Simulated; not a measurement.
# Cs2Gd2Zn2Se6, r2SCAN: a self-consistent calculation at fixed positions

Program: an electronic-structure code (development build), plane waves with its own PAW datasets. The cell is strained, with displaced atoms. It was generated, and needn't be a real material.

## Input

Lengths are in Å, energies in eV and positions fractional. Keys for the starting density, mixing and convergence are left out.

```yaml
crystal:
  lattice:
    - [4.182269, -0.018252, 0.095016]
    - [2.125649, -8.213271, 0.198354]
    - [-0.250942, 0.210675, -11.315326]
  atoms:
    - { symbol: Cs, position: [0.747708, 0.52354, 0.747258] }
    - { symbol: Cs, position: [0.25494, 0.484087, 0.252833] }
    - { symbol: Gd, position: [0.997615, 0.997567, 0.996252] }
    - { symbol: Gd, position: [0.998861, 0.00105, 0.497919] }
    - { symbol: Zn, position: [0.449654, 0.082361, 0.757692] }
    - { symbol: Zn, position: [0.537138, 0.920541, 0.246941] }
    - { symbol: Se, position: [0.38343, 0.232735, 0.937327] }
    - { symbol: Se, position: [0.610235, 0.761174, 0.43854] }
    - { symbol: Se, position: [0.610581, 0.762089, 0.055911] }
    - { symbol: Se, position: [0.374264, 0.237034, 0.562255] }
    - { symbol: Se, position: [0.057581, 0.897222, 0.747162] }
    - { symbol: Se, position: [0.945885, 0.107199, 0.254403] }
kpoints:
  mp_grid: { grid: [5, 3, 2], shift: [0.5, 0.5, 0.5] }
magnetization:
  spin_polarized: false
scf:
  occupations: { method: fermi_dirac }
  lower_state_search: standard
hamiltonian:
  pseudopotentials: { kind: paw }
  xc: r2scan
basis:
  ecutwfc: 500
```

## Result

- Free energy: -69586.9848 eV per cell, -5798.9154 eV per atom (its zero depends on the PAW datasets)
- Energy extrapolated to zero smearing: -69586.8090 eV per cell
- Valence electrons: 174
- k-points at the start of the run: 15
- Spin: not polarised

Electrons near each atom are the smooth valence density's integral over a sphere (radii in Å: Cs 1.40, Gd 1.40, Zn 1.40, Se 1.40). The spheres may overlap, only waves up to 11 Å⁻¹ are summed, and the values aren't ionic charges.

| Atom | Electrons |
|---|---|
| Cs 1 | 6.68 |
| Cs 2 | 6.68 |
| Gd 3 | 15.70 |
| Gd 4 | 15.70 |
| Zn 5 | 11.29 |
| Zn 6 | 11.19 |
| Se 7 | 15.12 |
| Se 8 | 15.06 |
| Se 9 | 15.08 |
| Se 10 | 15.06 |
| Se 11 | 15.13 |
| Se 12 | 15.12 |

Long-wave Fourier components of the smooth valence density, as its integral over the cell times exp(-iG·r), in electrons:

| h k l | d, Å | Re | Im |
|---|---|---|---|
| 0 0 1 | 11.301 | -0.05 | 0.86 |
| 0 1 0 | 8.200 | 66.5 | 0.05 |
| 0 1 -1 | 6.756 | -12.0 | -0.14 |
| 0 1 1 | 6.524 | 13.5 | 1.16 |
| 0 0 2 | 5.651 | 8.99 | 2.79 |
| 0 1 -2 | 4.735 | 2.09 | -0.79 |
| 0 1 2 | 4.575 | 3.30 | 3.16 |
| 0 2 0 | 4.100 | 0.70 | -1.69 |
| 1 1 0 | 4.057 | -6.74 | -2.46 |
| 1 0 0 | 4.043 | -7.27 | -2.04 |
| 0 2 -1 | 3.900 | 3.09 | 0.05 |
| 1 1 -1 | 3.884 | 14.9 | 1.76 |
| 1 0 -1 | 3.848 | -19.0 | 0.24 |
| 0 2 1 | 3.809 | -2.97 | -0.09 |

This state isn't known to be the ground state.
